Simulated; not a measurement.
# Sr2Cl4O8, a composed functional: a self-consistent calculation at fixed positions

Program: an electronic-structure code (development build), plane waves with its own PAW datasets. The cell matches entry 2207380 of the Crystallography Open Database, at 1.027 times its volume per atom.

## Input

Lengths are in Å, energies in eV and positions fractional. Keys for the starting density, mixing and convergence are left out.

```yaml
crystal:
  lattice:
    - [6.032648, 0.0, 0.0]
    - [3.016324, -6.432192, 0.0]
    - [0.0, 0.0, -6.031438]
  atoms:
    - { symbol: Sr, position: [0.25, 0.5, 0.75] }
    - { symbol: Sr, position: [0.75, 0.5, 0.25] }
    - { symbol: Cl, position: [0.5746, 0.8508, 0.75] }
    - { symbol: Cl, position: [0.9254, 0.1492, 0.75] }
    - { symbol: Cl, position: [0.4254, 0.1492, 0.25] }
    - { symbol: Cl, position: [0.0746, 0.8508, 0.25] }
    - { symbol: O, position: [0.489, 0.7106, 0.8995] }
    - { symbol: O, position: [0.011, 0.2894, 0.8995] }
    - { symbol: O, position: [0.6996, 0.2894, 0.6005] }
    - { symbol: O, position: [0.8004, 0.7106, 0.6005] }
    - { symbol: O, position: [0.511, 0.2894, 0.1005] }
    - { symbol: O, position: [0.989, 0.7106, 0.1005] }
    - { symbol: O, position: [0.3004, 0.7106, 0.3995] }
    - { symbol: O, position: [0.1996, 0.2894, 0.3995] }
kpoints:
  mp_grid: { grid: [4, 3, 3], shift: [0.5, 0.0, 0.0] }
magnetization:
  spin_polarized: false
scf:
  occupations: { method: methfessel_paxton, width: 0.0637 }
  lower_state_search: "off"
hamiltonian:
  pseudopotentials: { kind: paw }
  xc: { exchange: r2scan, correlation: pbesol }
basis:
  ecutwfc: 500
```

## Result

- Free energy: -16020.3473 eV per cell, -1144.3105 eV per atom (its zero depends on the PAW datasets)
- Energy extrapolated to zero smearing: -16020.3473 eV per cell
- Valence electrons: 96
- k-points at the start of the run: 12
- Spin: not polarised

Electrons near each atom are the smooth valence density's integral over a sphere (radii in Å: Sr 1.40, Cl 1.28, O 0.95). The spheres may overlap, only waves up to 11 Å⁻¹ are summed, and the values aren't ionic charges.

| Atom | Electrons |
|---|---|
| Sr 1 | 7.98 |
| Sr 2 | 7.98 |
| Cl 3 | 7.27 |
| Cl 4 | 7.27 |
| Cl 5 | 7.27 |
| Cl 6 | 7.27 |
| O 7 | 5.79 |
| O 8 | 5.79 |
| O 9 | 5.79 |
| O 10 | 5.79 |
| O 11 | 5.79 |
| O 12 | 5.79 |
| O 13 | 5.79 |
| O 14 | 5.79 |

Long-wave Fourier components of the smooth valence density, as its integral over the cell times exp(-iG·r), in electrons:

| h k l | d, Å | Re | Im |
|---|---|---|---|
| 0 1 0 | 6.432 | -13.3 | 0.00 |
| 1 0 1 | 4.049 | -6.38 | 0.00 |
| 1 0 -1 | 4.049 | 6.38 | 0.00 |
| 1 1 1 | 4.049 | 6.38 | 0.00 |
| 1 1 -1 | 4.049 | -6.38 | 0.00 |
| 0 2 0 | 3.216 | -26.5 | 0.00 |
| 1 2 1 | 3.024 | 26.9 | 0.00 |
| 1 2 -1 | 3.024 | -26.9 | 0.00 |
| 1 -1 1 | 3.024 | -26.9 | 0.00 |
| 1 -1 -1 | 3.024 | 26.9 | 0.00 |
| 2 1 0 | 3.016 | 8.70 | 0.00 |
| 0 0 2 | 3.016 | -11.3 | 0.00 |
| 2 0 0 | 2.731 | 1.39 | 0.00 |
| 2 2 0 | 2.731 | 1.39 | 0.00 |

This state isn't known to be the ground state.
